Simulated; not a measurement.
# Tl2S4Cr2, r2SCAN +U: a self-consistent calculation at fixed positions

Program: an electronic-structure code (development build), plane waves with its own PAW datasets. The cell matches entry 1530653 of the Crystallography Open Database, at 0.972 times its volume per atom.

## Input

Lengths are in Å, energies in eV and positions fractional. Keys for the starting density, mixing and convergence are left out.

```yaml
crystal:
  lattice:
    - [1.75206694, 1.01155372, 7.23672977]
    - [-3.50413389, 2.02310744, 14.47345955]
    - [0.0, -2.02311734, 7.23672977]
  atoms:
    - { symbol: Tl, position: [0.1667, 0.08335, 0.1667] }
    - { symbol: Tl, position: [0.1667, 0.58335, 0.1667] }
    - { symbol: S, position: [0.39, 0.195, 0.39] }
    - { symbol: S, position: [0.39, 0.695, 0.39] }
    - { symbol: Cr, position: [0.0, 0.0, 0.0] }
    - { symbol: Cr, position: [0.0, 0.5, 0.0] }
    - { symbol: S, position: [0.61, 0.305, 0.61] }
    - { symbol: S, position: [0.61, 0.805, 0.61] }
kpoints:
  mp_grid: { grid: [6, 3, 6], shift: [0.5, 0.5, 0.5] }
magnetization:
  spin_polarized: true
scf:
  occupations: { method: fermi_dirac }
hamiltonian:
  pseudopotentials: { kind: paw }
  xc: r2scan
  hubbard:
    projectors: all-electron-ortho-atomic
    sites: [{ species: Cr, l: d, u: 6.02, j: 0.86 }]
basis:
  ecutwfc: 500
```

## Result

- Free energy: -33306.9228 eV per cell, -4163.3653 eV per atom (its zero depends on the PAW datasets)
- Energy extrapolated to zero smearing: -33306.9175 eV per cell
- Valence electrons: 78
- k-points at the start of the run: 33
- Spin: collinear
- Total spin moment of the cell: about 6.0 μB

Electrons near each atom are the smooth valence density's integral over a sphere (radii in Å: Tl 1.40, S 1.32, Cr 1.40). The spheres may overlap, only waves up to 11 Å⁻¹ are summed, and the values aren't ionic charges. The spin moments are the program's own, from other spheres that don't overlap.

| Atom | Electrons | Spin moment, μB |
|---|---|---|
| Tl 1 | 11.21 | -0.01 |
| Tl 2 | 11.21 | -0.01 |
| S 3 | 5.54 | -0.10 |
| S 4 | 5.54 | -0.10 |
| Cr 5 | 13.52 | 2.85 |
| Cr 6 | 13.52 | 2.85 |
| S 7 | 5.54 | -0.09 |
| S 8 | 5.54 | -0.09 |

Long-wave Fourier components of the smooth valence density, as the integral over the cell of the density times exp(-iG·r), in electrons:

| h k l | d, Å | Re | Im |
|---|---|---|---|
| 1 2 1 | 7.237 | 13.0 | 0.02 |
| 2 4 2 | 3.618 | 29.5 | -0.02 |
| 0 0 1 | 3.006 | 17.3 | -12.1 |
| 1 0 0 | 3.006 | 17.3 | -12.1 |
| 0 2 0 | 3.006 | 17.3 | -12.1 |
| 0 2 1 | 2.923 | 13.5 | -11.7 |
| 1 2 0 | 2.923 | 13.5 | -11.7 |
| 1 0 1 | 2.923 | 13.5 | -11.7 |
| 1 2 2 | 2.649 | 3.31 | 10.4 |
| 2 2 1 | 2.649 | 3.31 | 10.4 |
| 1 4 1 | 2.649 | 3.31 | 10.4 |
| 1 4 2 | 2.487 | 28.6 | 9.60 |
| 2 4 1 | 2.487 | 28.6 | 9.60 |
| 2 2 2 | 2.487 | 28.6 | 9.60 |

This state isn't known to be the ground state.
